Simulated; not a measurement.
# PbSe, RPBE: a self-consistent calculation at fixed positions

Program: an electronic-structure code (development build), plane waves with its own PAW datasets. The cell matches entry 9000002 of the Crystallography Open Database, at 0.982 times its volume per atom.

## Input

Lengths are in Å, energies in eV and positions fractional. Keys for the starting density, mixing and convergence are left out.

```yaml
crystal:
  lattice:
    - [0.0, 3.05160987, 3.05160987]
    - [3.05160987, 0.0, 3.05160987]
    - [3.05160987, 3.05160987, 0.0]
  atoms:
    - { symbol: Pb, position: [0.0, 0.0, 0.0] }
    - { symbol: Se, position: [0.5, 0.5, 0.5] }
kpoints:
  mp_grid: { grid: [5, 5, 5], shift: [0.0, 0.0, 0.0] }
magnetization:
  spin_polarized: false
scf:
  occupations: { method: cold, width: 0.054 }
  lower_state_search: "off"
hamiltonian:
  pseudopotentials: { kind: paw }
  xc: rpbe
basis:
  ecutwfc: 420
```

## Result

- Free energy: -17397.8742 eV per cell, -8698.9371 eV per atom (its zero depends on the PAW datasets)
- Energy extrapolated to zero smearing: -17397.8742 eV per cell
- Valence electrons: 30
- k-points at the start of the run: 10
- Spin: not polarised

Electrons near each atom are the smooth valence density's integral over a sphere (radii in Å: Pb 1.40, Se 1.40). The spheres may overlap, only waves up to 11 Å⁻¹ are summed, and the values aren't ionic charges.

| Atom | Electrons |
|---|---|
| Pb 1 | 11.86 |
| Se 2 | 14.96 |

Long-wave Fourier components of the smooth valence density, as its integral over the cell times exp(-iG·r), in electrons:

| h k l | d, Å | Re | Im |
|---|---|---|---|
| 0 0 1 | 3.524 | -3.38 | 0.00 |
| 0 1 0 | 3.524 | -3.38 | 0.00 |
| 1 0 0 | 3.524 | -3.38 | 0.00 |
| 1 1 1 | 3.524 | -3.38 | 0.00 |
| 0 1 1 | 3.052 | 18.6 | 0.00 |
| 1 0 1 | 3.052 | 18.6 | 0.00 |
| 1 1 0 | 3.052 | 18.6 | 0.00 |
| 0 1 -1 | 2.158 | 13.2 | 0.00 |
| 1 0 -1 | 2.158 | 13.2 | 0.00 |
| 1 1 2 | 2.158 | 13.2 | 0.00 |
| 1 2 1 | 2.158 | 13.2 | 0.00 |
| 1 -1 0 | 2.158 | 13.2 | 0.00 |
| 2 1 1 | 2.158 | 13.2 | 0.00 |
| 0 1 2 | 1.840 | -3.41 | 0.00 |

This state isn't known to be the ground state.
